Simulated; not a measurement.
# Cd2Ti2O6, PBE +U: a self-consistent calculation at fixed positions

Program: an electronic-structure code (development build), plane waves with its own PAW datasets. The cell matches entry 1010902 of the Crystallography Open Database, at 1.044 times its volume per atom.

## Input

Lengths are in Å, energies in eV and positions fractional. Keys for the starting density, mixing and convergence are left out.

```yaml
crystal:
  lattice:
    - [3.80433402, 0.0, 3.80433402]
    - [0.0, 3.80433402, 0.0]
    - [3.80433402, 0.0, -3.80433402]
  atoms:
    - { symbol: Cd, position: [0.0, 0.0, 0.0] }
    - { symbol: Cd, position: [0.5, 0.0, 0.5] }
    - { symbol: Ti, position: [0.0, 0.5, 0.5], spin: 2.91 }
    - { symbol: Ti, position: [0.5, 0.5, 0.0], spin: 0.72 }
    - { symbol: O, position: [0.25, 0.0, 0.75] }
    - { symbol: O, position: [0.75, 0.0, 0.25] }
    - { symbol: O, position: [0.25, 0.0, 0.25] }
    - { symbol: O, position: [0.75, 0.0, 0.75] }
    - { symbol: O, position: [0.0, 0.5, 0.0] }
    - { symbol: O, position: [0.5, 0.5, 0.5] }
kpoints:
  mp_grid: { grid: [4, 5, 4], shift: [0.0, 0.0, 0.0] }
magnetization:
  spin_polarized: true
scf:
  occupations: { method: fermi_dirac }
  lower_state_search: "off"
hamiltonian:
  pseudopotentials: { kind: paw }
  xc: pbe
  hubbard:
    projectors: all-electron-ortho-atomic
    sites: [{ species: Ti, l: d, u_eff: 1.56 }]
basis:
  ecutwfc: 420
```

## Result

- Free energy: -24896.7135 eV per cell, -2489.6714 eV per atom (its zero depends on the PAW datasets)
- Valence electrons: 100
- Spin: collinear
- Total spin moment of the cell: about 2.9 μB

Electrons near each atom are the smooth valence density's integral over a sphere (radii in Å: Cd 1.40, Ti 1.40, O 0.95). The spheres may overlap, only waves up to 11 Å⁻¹ are summed, and the values aren't ionic charges. The spin moments are the program's own, from other spheres that don't overlap.

| Atom | Electrons | Spin moment, μB |
|---|---|---|
| Cd 1 | 20.59 | 0.00 |
| Cd 2 | 20.59 | 0.00 |
| Ti 3 | 10.22 | 1.36 |
| Ti 4 | 10.22 | 1.36 |
| O 5 | 5.76 | -0.03 |
| O 6 | 5.76 | -0.03 |
| O 7 | 5.76 | -0.03 |
| O 8 | 5.76 | -0.03 |
| O 9 | 5.76 | -0.04 |
| O 10 | 5.76 | -0.04 |

Long-wave Fourier components of the smooth valence density, as the integral over the cell of the density times exp(-iG·r), in electrons:

| h k l | d, Å | Re | Im |
|---|---|---|---|
| 0 1 0 | 3.804 | 23.8 | 0.00 |
| 1 0 1 | 3.804 | 23.9 | 0.00 |
| 1 0 -1 | 3.804 | 23.9 | 0.00 |
| 0 0 2 | 2.690 | 29.5 | 0.00 |
| 1 1 1 | 2.690 | 29.6 | 0.00 |
| 1 1 -1 | 2.690 | 29.6 | 0.00 |
| 1 -1 1 | 2.690 | 29.6 | 0.00 |
| 1 -1 -1 | 2.690 | 29.6 | 0.00 |
| 2 0 0 | 2.690 | 29.5 | 0.00 |
| 0 1 2 | 2.196 | -10.7 | 0.00 |
| 0 1 -2 | 2.196 | -10.7 | 0.00 |
| 2 1 0 | 2.196 | -10.7 | 0.00 |
| 2 -1 0 | 2.196 | -10.7 | 0.00 |
| 0 2 0 | 1.902 | 43.7 | 0.00 |

This state isn't known to be the ground state.
